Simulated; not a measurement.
# Ga4Cu, r2SCAN: a self-consistent calculation at fixed positions

Program: an electronic-structure code (development build), plane waves with its own PAW datasets. The cell is a known structure type with other elements put in, then strained and with its atoms displaced. It was generated, and needn't be a real material.

## Input

Lengths are in Å, energies in eV and positions fractional. Keys for the starting density, mixing and convergence are left out.

```yaml
crystal:
  lattice:
    - [-0.005454, 3.97914, -0.007384]
    - [3.945166, -0.005454, 0.03792]
    - [1.922903, 1.995986, -4.925121]
  atoms:
    - { symbol: Ga, position: [0.567286, 0.576106, 0.845213] }
    - { symbol: Cu, position: [0.155727, 0.156299, 0.644026] }
    - { symbol: Ga, position: [0.940728, 0.96508, 0.072569] }
    - { symbol: Ga, position: [0.860372, 0.348746, 0.35026] }
    - { symbol: Ga, position: [0.330343, 0.84308, 0.338049] }
kpoints:
  mp_grid: { grid: [5, 5, 4], shift: [0.5, 0.0, 0.0] }
magnetization:
  spin_polarized: false
scf:
  occupations: { method: fermi_dirac }
  lower_state_search: "off"
hamiltonian:
  pseudopotentials: { kind: paw }
  xc: r2scan
basis:
  ecutwfc: 500
```

## Result

- Free energy: -21790.4981 eV per cell, -4358.0996 eV per atom (its zero depends on the PAW datasets)
- Energy extrapolated to zero smearing: -21790.4589 eV per cell
- Valence electrons: 71
- k-points at the start of the run: 51
- Spin: not polarised

Electrons near each atom are the smooth valence density's integral over a sphere (radii in Å: Ga 1.40, Cu 1.40). The spheres may overlap, only waves up to 11 Å⁻¹ are summed, and the values aren't ionic charges.

| Atom | Electrons |
|---|---|
| Ga 1 | 11.71 |
| Cu 2 | 18.91 |
| Ga 3 | 12.64 |
| Ga 4 | 12.29 |
| Ga 5 | 12.28 |

Long-wave Fourier components of the smooth valence density, as its integral over the cell times exp(-iG·r), in electrons:

| h k l | d, Å | Re | Im |
|---|---|---|---|
| 0 0 1 | 4.940 | -6.66 | -0.74 |
| 1 0 1 | 3.696 | 3.90 | 7.99 |
| 0 1 0 | 3.688 | 9.46 | -6.14 |
| 1 0 0 | 3.686 | 10.7 | -6.39 |
| 0 1 1 | 3.639 | 6.92 | 8.31 |
| 1 -1 0 | 2.805 | 14.0 | 1.82 |
| 1 1 1 | 2.798 | 14.1 | 9.51 |
| 0 1 -1 | 2.552 | -7.93 | 14.7 |
| 1 0 2 | 2.542 | -5.26 | -14.3 |
| 1 0 -1 | 2.532 | -9.22 | 16.0 |
| 0 1 2 | 2.505 | -7.34 | -19.4 |
| 0 0 2 | 2.470 | -7.26 | 3.28 |
| 1 -1 1 | 2.456 | 12.6 | 28.0 |
| 1 1 0 | 2.446 | 12.4 | -28.8 |

This state isn't known to be the ground state.
